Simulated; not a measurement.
# Fe2O6La2, PBE +U: a self-consistent calculation at fixed positions

Program: an electronic-structure code (development build), plane waves with its own PAW datasets. The cell is strained, with displaced atoms. It was generated, and needn't be a real material.

## Input

Lengths are in Å, energies in eV and positions fractional. Keys for the starting density, mixing and convergence are left out.

```yaml
crystal:
  lattice:
    - [7.884558, -0.005762, -0.076682]
    - [-0.002881, 3.742112, -0.036156]
    - [-0.038341, -0.036156, 3.871655]
  atoms:
    - { symbol: Fe, position: [0.24573, 0.510327, 0.504488] }
    - { symbol: Fe, position: [0.749226, 0.50571, 0.497238] }
    - { symbol: O, position: [0.245096, 0.492604, 0.99459] }
    - { symbol: O, position: [0.747764, 0.508807, 0.997787] }
    - { symbol: O, position: [0.001056, 0.497723, 0.503115] }
    - { symbol: O, position: [0.501527, 0.488845, 0.500829] }
    - { symbol: O, position: [0.251955, 0.007658, 0.502203] }
    - { symbol: O, position: [0.749262, 0.008134, 0.50247] }
    - { symbol: La, position: [0.995504, 0.998582, 0.003334] }
    - { symbol: La, position: [0.495365, 0.99624, 0.996058] }
kpoints:
  mp_grid: { grid: [3, 5, 5], shift: [0.0, 0.5, 0.5] }
magnetization:
  spin_polarized: false
scf:
  occupations: { method: fermi_dirac }
  lower_state_search: "off"
hamiltonian:
  pseudopotentials: { kind: paw }
  xc: pbe
  hubbard:
    projectors: all-electron-ortho-atomic
    sites: [{ species: Fe, l: d, u_eff: 1.04 }]
basis:
  ecutwfc: 420
```

## Result

- Free energy: -24871.6678 eV per cell, -2487.1668 eV per atom (its zero depends on the PAW datasets)
- Energy extrapolated to zero smearing: -24871.5271 eV per cell
- Valence electrons: 90
- k-points at the start of the run: 38
- Spin: not polarised

Electrons near each atom are the smooth valence density's integral over a sphere (radii in Å: Fe 1.40, O 0.95, La 1.40). The spheres may overlap, only waves up to 11 Å⁻¹ are summed, and the values aren't ionic charges.

| Atom | Electrons |
|---|---|
| Fe 1 | 16.92 |
| Fe 2 | 16.92 |
| O 3 | 5.70 |
| O 4 | 5.70 |
| O 5 | 5.70 |
| O 6 | 5.68 |
| O 7 | 5.72 |
| O 8 | 5.72 |
| La 9 | 8.12 |
| La 10 | 8.12 |

Eigenvalues of the Hubbard occupation matrices (for one spin):

- Fe 1 3d: 0.30 0.32 0.83 0.85 0.91
- Fe 2 3d: 0.30 0.32 0.83 0.85 0.91

Long-wave Fourier components of the smooth valence density, as its integral over the cell times exp(-iG·r), in electrons:

| h k l | d, Å | Re | Im |
|---|---|---|---|
| 1 0 0 | 7.883 | 0.33 | 0.02 |
| 2 0 0 | 3.942 | -24.2 | -0.69 |
| 0 0 1 | 3.871 | -24.2 | 0.68 |
| 0 1 0 | 3.742 | -24.2 | 0.57 |
| 1 0 -1 | 3.502 | -0.75 | 0.13 |
| 1 0 1 | 3.448 | 0.56 | -0.17 |
| 1 -1 0 | 3.382 | -0.31 | -0.25 |
| 1 1 0 | 3.378 | -0.56 | 0.17 |
| 2 0 -1 | 2.789 | 20.1 | 1.11 |
| 2 0 1 | 2.735 | 19.7 | 0.44 |
| 2 -1 0 | 2.716 | 19.5 | 2.60 |
| 0 1 -1 | 2.716 | 19.6 | 0.12 |
| 2 1 0 | 2.711 | 19.6 | 0.69 |
| 0 1 1 | 2.665 | 19.2 | -0.45 |

This state isn't known to be the ground state.
